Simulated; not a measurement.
# Sr4Mo2Fe2O12, PBE +U: a self-consistent calculation at fixed positions

Program: an electronic-structure code (development build), plane waves with its own PAW datasets. The cell matches entry 1526639 of the Crystallography Open Database, at 1.047 times its volume per atom.

## Input

Lengths are in Å, energies in eV and positions fractional. Keys for the starting density, mixing and convergence are left out.

```yaml
crystal:
  lattice:
    - [0.0, 0.0, 8.02990703]
    - [5.65902461, 0.0, 0.0]
    - [0.0, 5.65902461, 0.0]
  atoms:
    - { symbol: Sr, position: [0.25, 0.0, 0.5] }
    - { symbol: Sr, position: [0.75, 0.5, 0.0] }
    - { symbol: Sr, position: [0.25, 0.5, 0.0] }
    - { symbol: Sr, position: [0.75, 0.0, 0.5] }
    - { symbol: Mo, position: [0.0, 0.5, 0.5] }
    - { symbol: Mo, position: [0.5, 0.0, 0.0] }
    - { symbol: Fe, position: [0.0, 0.0, 0.0] }
    - { symbol: Fe, position: [0.5, 0.5, 0.5] }
    - { symbol: O, position: [0.235, 0.0, 0.0] }
    - { symbol: O, position: [0.735, 0.5, 0.5] }
    - { symbol: O, position: [0.265, 0.5, 0.5] }
    - { symbol: O, position: [0.765, 0.0, 0.0] }
    - { symbol: O, position: [0.0, 0.248, 0.248] }
    - { symbol: O, position: [0.5, 0.748, 0.748] }
    - { symbol: O, position: [0.0, 0.752, 0.248] }
    - { symbol: O, position: [0.5, 0.252, 0.748] }
    - { symbol: O, position: [0.0, 0.752, 0.752] }
    - { symbol: O, position: [0.5, 0.252, 0.252] }
    - { symbol: O, position: [0.0, 0.248, 0.752] }
    - { symbol: O, position: [0.5, 0.748, 0.252] }
kpoints:
  mp_grid: { grid: [3, 3, 3], shift: [0.5, 0.5, 0.5] }
magnetization:
  spin_polarized: true
scf:
  occupations: { method: methfessel_paxton, width: 0.1319 }
hamiltonian:
  pseudopotentials: { kind: paw }
  xc: pbe
  hubbard:
    projectors: all-electron-ortho-atomic
    sites:
      - { species: Fe, l: d, u_eff: 5.06 }
      - { species: Mo, l: d, u_eff: 2.44 }
total_charge: 1
basis:
  ecutwfc: 420
```

## Result

- Free energy: -39874.2088 eV per cell, -1993.7104 eV per atom (its zero depends on the PAW datasets)
- Energy extrapolated to zero smearing: -39874.2052 eV per cell
- Valence electrons: 171
- k-points at the start of the run: 6
- Spin: collinear
- Total spin moment of the cell: about 9.0 μB

Electrons near each atom are the smooth valence density's integral over a sphere (radii in Å: Sr 1.40, Mo 1.40, Fe 1.40, O 0.95). The spheres may overlap, only waves up to 11 Å⁻¹ are summed, and the values aren't ionic charges. The spin moments are the program's own, from other spheres that don't overlap.

| Atom | Electrons | Spin moment, μB |
|---|---|---|
| Sr 1 | 7.98 | 0.00 |
| Sr 2 | 7.98 | 0.00 |
| Sr 3 | 7.98 | 0.00 |
| Sr 4 | 7.98 | 0.00 |
| Mo 5 | 12.77 | -0.26 |
| Mo 6 | 12.77 | -0.26 |
| Fe 7 | 16.25 | 3.84 |
| Fe 8 | 16.25 | 3.84 |
| O 9 | 5.67 | 0.12 |
| O 10 | 5.67 | 0.12 |
| O 11 | 5.67 | 0.12 |
| O 12 | 5.67 | 0.12 |
| O 13 | 5.68 | 0.09 |
| O 14 | 5.68 | 0.09 |
| O 15 | 5.68 | 0.09 |
| O 16 | 5.68 | 0.09 |
| O 17 | 5.68 | 0.09 |
| O 18 | 5.68 | 0.09 |
| O 19 | 5.68 | 0.09 |
| O 20 | 5.68 | 0.09 |

Long-wave Fourier components of the smooth valence density, as its integral over the cell times exp(-iG·r), in electrons:

| h k l | d, Å | Re | Im |
|---|---|---|---|
| 1 0 1 | 4.626 | 8.62 | 0.00 |
| 1 0 -1 | 4.626 | 8.62 | 0.00 |
| 1 1 0 | 4.626 | 8.62 | 0.00 |
| 1 -1 0 | 4.626 | 8.62 | 0.00 |
| 2 0 0 | 4.015 | 40.7 | 0.00 |
| 0 1 1 | 4.002 | 40.5 | 0.00 |
| 0 1 -1 | 4.002 | 40.5 | 0.00 |
| 2 1 1 | 2.834 | 35.8 | 0.00 |
| 2 1 -1 | 2.834 | 35.8 | 0.00 |
| 2 -1 1 | 2.834 | 35.8 | 0.00 |
| 2 -1 -1 | 2.834 | 35.8 | 0.00 |
| 0 0 2 | 2.829 | 35.5 | 0.00 |
| 0 2 0 | 2.829 | 35.5 | 0.00 |
| 3 0 1 | 2.420 | 3.96 | 0.00 |

This state isn't known to be the ground state.
